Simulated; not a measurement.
# In4N4Zn6Rb2, r2SCAN: a self-consistent calculation at fixed positions

Program: an electronic-structure code (development build), plane waves with its own PAW datasets. The cell is a stack of two films. It was generated, and needn't be a real material.

## Input

Lengths are in Å, energies in eV and positions fractional. Keys for the starting density, mixing and convergence are left out.

```yaml
crystal:
  lattice:
    - [3.846645, -0.021442, -0.027226]
    - [0.027257, -4.966306, -0.021967]
    - [-0.104167, 0.066115, 14.505328]
  atoms:
    - { symbol: In, position: [0.760333, 0.101224, 0.127675] }
    - { symbol: In, position: [0.274436, 0.125219, 0.326721] }
    - { symbol: In, position: [0.27022, 0.569709, 0.064783] }
    - { symbol: In, position: [0.762157, 0.606538, 0.258806] }
    - { symbol: "N", position: [0.7362, 0.472976, 0.125384] }
    - { symbol: "N", position: [0.274103, 0.507279, 0.332853] }
    - { symbol: "N", position: [0.271805, 0.008779, 0.064735] }
    - { symbol: "N", position: [0.77992, 0.975773, 0.26656] }
    - { symbol: Zn, position: [0.294385, 0.346864, 0.6396] }
    - { symbol: Zn, position: [0.27522, 0.32968, 0.915307] }
    - { symbol: Zn, position: [0.780609, 0.847728, 0.648892] }
    - { symbol: Zn, position: [0.82118, 0.801983, 0.925432] }
    - { symbol: Zn, position: [0.339162, 0.830916, 0.50198] }
    - { symbol: Zn, position: [0.314079, 0.840914, 0.785519] }
    - { symbol: Rb, position: [0.795564, 0.323728, 0.510048] }
    - { symbol: Rb, position: [0.7975, 0.339063, 0.783213] }
kpoints:
  mp_grid: { grid: [5, 4, 2], shift: [0.5, 0.5, 0.0] }
magnetization:
  spin_polarized: false
scf:
  occupations: { method: cold, width: 0.0388 }
  lower_state_search: "off"
hamiltonian:
  pseudopotentials: { kind: paw }
  xc: r2scan
basis:
  ecutwfc: 500
```

## Result

- Free energy: -50485.3162 eV per cell, -3155.3323 eV per atom (its zero depends on the PAW datasets)
- Energy extrapolated to zero smearing: -50485.3156 eV per cell
- Valence electrons: 162
- k-points at the start of the run: 20
- Spin: not polarised

Electrons near each atom are the smooth valence density's integral over a sphere (radii in Å: In 1.40, N 1.02, Zn 1.40, Rb 1.40). The spheres may overlap, only waves up to 11 Å⁻¹ are summed, and the values aren't ionic charges.

| Atom | Electrons |
|---|---|
| In 1 | 12.16 |
| In 2 | 11.82 |
| In 3 | 11.72 |
| In 4 | 12.15 |
| N 5 | 5.15 |
| N 6 | 4.85 |
| N 7 | 4.77 |
| N 8 | 5.06 |
| Zn 9 | 11.22 |
| Zn 10 | 11.24 |
| Zn 11 | 11.15 |
| Zn 12 | 11.04 |
| Zn 13 | 11.08 |
| Zn 14 | 11.13 |
| Rb 15 | 7.65 |
| Rb 16 | 7.72 |

Long-wave Fourier components of the smooth valence density, as its integral over the cell times exp(-iG·r), in electrons:

| h k l | d, Å | Re | Im |
|---|---|---|---|
| 0 0 1 | 14.504 | 9.02 | -2.07 |
| 0 0 2 | 7.252 | -6.02 | -8.45 |
| 0 1 0 | 4.966 | 0.96 | 4.52 |
| 0 0 3 | 4.835 | 5.43 | 9.04 |
| 0 1 -1 | 4.711 | -0.08 | -0.90 |
| 0 1 1 | 4.686 | -11.2 | 2.04 |
| 0 1 -2 | 4.114 | -1.17 | -0.41 |
| 0 1 2 | 4.080 | -3.73 | 2.25 |
| 1 0 0 | 3.846 | -5.91 | -7.03 |
| 1 0 -1 | 3.731 | -4.08 | 5.08 |
| 1 0 1 | 3.705 | 14.8 | 3.60 |
| 0 0 4 | 3.626 | -6.98 | -14.7 |
| 0 1 -3 | 3.479 | -2.52 | 1.71 |
| 0 1 3 | 3.449 | -6.31 | -8.00 |

This state isn't known to be the ground state.
